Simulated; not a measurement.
# I6Y2, r2SCAN: a self-consistent calculation at fixed positions

Program: an electronic-structure code (development build), plane waves with its own PAW datasets. The cell is strained, with displaced atoms. It was generated, and needn't be a real material.

## Input

Lengths are in Å, energies in eV and positions fractional. Keys for the starting density, mixing and convergence are left out.

```yaml
crystal:
  lattice:
    - [7.172783, -0.010207, 0.129664]
    - [-3.595232, 6.713131, -0.031296]
    - [-3.468791, 2.277114, 6.791234]
  atoms:
    - { symbol: I, position: [0.085403, 0.593941, 0.246986] }
    - { symbol: I, position: [0.424418, 0.25136, 0.249883] }
    - { symbol: I, position: [0.775428, 0.949248, 0.248362] }
    - { symbol: I, position: [0.930484, 0.41609, 0.738078] }
    - { symbol: I, position: [0.604781, 0.781706, 0.745714] }
    - { symbol: I, position: [0.25535, 0.043784, 0.759452] }
    - { symbol: "Y", position: [0.160409, 0.848228, 0.490152] }
    - { symbol: "Y", position: [0.832741, 0.187165, 0.470967] }
kpoints:
  mp_grid: { grid: [3, 3, 3], shift: [0.0, 0.0, 0.5] }
magnetization:
  spin_polarized: false
scf:
  occupations: { method: fermi_dirac, width: 0.0135 }
  lower_state_search: "off"
hamiltonian:
  pseudopotentials: { kind: paw }
  xc: r2scan
basis:
  ecutwfc: 500
```

## Result

- Free energy: -52900.2161 eV per cell, -6612.5270 eV per atom (its zero depends on the PAW datasets)
- Energy extrapolated to zero smearing: -52900.2161 eV per cell
- Valence electrons: 124
- k-points at the start of the run: 14
- Spin: not polarised

Electrons near each atom are the smooth valence density's integral over a sphere (radii in Å: I 1.40, Y 1.40). The spheres may overlap, only waves up to 11 Å⁻¹ are summed, and the values aren't ionic charges.

| Atom | Electrons |
|---|---|
| I 1 | 15.17 |
| I 2 | 15.18 |
| I 3 | 15.20 |
| I 4 | 15.15 |
| I 5 | 15.14 |
| I 6 | 15.16 |
| Y 7 | 8.81 |
| Y 8 | 8.81 |

Long-wave Fourier components of the smooth valence density, as the integral over the cell of the density times exp(-iG·r), in electrons:

| h k l | d, Å | Re | Im |
|---|---|---|---|
| 0 0 1 | 6.841 | -18.1 | -2.13 |
| 0 1 0 | 6.356 | 14.5 | 0.20 |
| 1 0 0 | 6.098 | 12.0 | 0.99 |
| 1 -1 -1 | 6.005 | 9.60 | 2.38 |
| 0 1 1 | 5.641 | -12.2 | 2.74 |
| 1 -1 0 | 5.454 | -13.6 | -1.61 |
| 1 0 -1 | 5.293 | -9.24 | 0.12 |
| 0 1 -1 | 4.055 | -0.09 | -0.89 |
| 1 0 1 | 4.055 | -6.78 | -2.93 |
| 1 -1 -2 | 3.935 | -2.83 | -1.27 |
| 1 -2 -1 | 3.799 | -29.4 | 3.36 |
| 1 1 0 | 3.789 | -19.2 | 3.13 |
| 2 -1 -1 | 3.585 | -17.9 | 4.49 |
| 0 1 2 | 3.518 | 2.77 | 2.81 |

This state isn't known to be the ground state.
